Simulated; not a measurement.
# LaBi2O4I, PBE: a self-consistent calculation at fixed positions

Program: an electronic-structure code (development build), plane waves with its own PAW datasets. The cell is strained, with displaced atoms. It was generated, and needn't be a real material.

## Input

Lengths are in Å, energies in eV and positions fractional. Keys for the starting density, mixing and convergence are left out.

```yaml
crystal:
  lattice:
    - [3.958451, 0.099876, -0.009406]
    - [0.099876, 3.940994, -0.007659]
    - [-0.022701, -0.018485, 9.457091]
  atoms:
    - { symbol: La, position: [0.98524, 0.953165, 0.995716] }
    - { symbol: Bi, position: [0.46144, 0.442964, 0.741434] }
    - { symbol: Bi, position: [0.391135, 0.478507, 0.275118] }
    - { symbol: O, position: [0.509417, 0.075219, 0.832725] }
    - { symbol: O, position: [0.008338, 0.562147, 0.843888] }
    - { symbol: O, position: [0.503563, 0.990551, 0.143312] }
    - { symbol: O, position: [0.009311, 0.512979, 0.139227] }
    - { symbol: I, position: [0.938531, 0.980551, 0.500604] }
kpoints:
  mp_grid: { grid: [5, 5, 2], shift: [0.5, 0.5, 0.0] }
magnetization:
  spin_polarized: false
scf:
  occupations: { method: fermi_dirac }
  lower_state_search: "off"
hamiltonian:
  pseudopotentials: { kind: paw }
  xc: pbe
basis:
  ecutwfc: 420
```

## Result

- Free energy: -40826.8462 eV per cell, -5103.3558 eV per atom (its zero depends on the PAW datasets)
- Energy extrapolated to zero smearing: -40826.8462 eV per cell
- Valence electrons: 82
- k-points at the start of the run: 26
- Spin: not polarised

Electrons near each atom are the smooth valence density's integral over a sphere (radii in Å: La 1.40, Bi 1.40, O 0.95, I 1.40). The spheres may overlap, only waves up to 11 Å⁻¹ are summed, and the values aren't ionic charges.

| Atom | Electrons |
|---|---|
| La 1 | 8.53 |
| Bi 2 | 13.64 |
| Bi 3 | 12.80 |
| O 4 | 6.01 |
| O 5 | 5.79 |
| O 6 | 5.65 |
| O 7 | 5.77 |
| I 8 | 15.13 |

Long-wave Fourier components of the smooth valence density, as the integral over the cell of the density times exp(-iG·r), in electrons:

| h k l | d, Å | Re | Im |
|---|---|---|---|
| 0 0 1 | 9.457 | 4.40 | 1.33 |
| 0 0 2 | 4.729 | -8.01 | 1.49 |
| 1 0 0 | 3.955 | 0.10 | -3.54 |
| 0 1 0 | 3.937 | -1.23 | -1.14 |
| 1 0 -1 | 3.655 | 0.48 | -1.18 |
| 1 0 1 | 3.643 | -7.03 | -4.83 |
| 0 1 -1 | 3.640 | -7.65 | 0.36 |
| 0 1 1 | 3.630 | -2.01 | 1.29 |
| 0 0 3 | 3.152 | -18.5 | -3.84 |
| 1 0 -2 | 3.041 | 26.9 | 11.4 |
| 0 1 -2 | 3.031 | 27.4 | 8.11 |
| 1 0 2 | 3.027 | 29.1 | 10.1 |
| 0 1 2 | 3.020 | 29.1 | 4.54 |
| 1 1 0 | 2.863 | 6.76 | 20.4 |

This state isn't known to be the ground state.
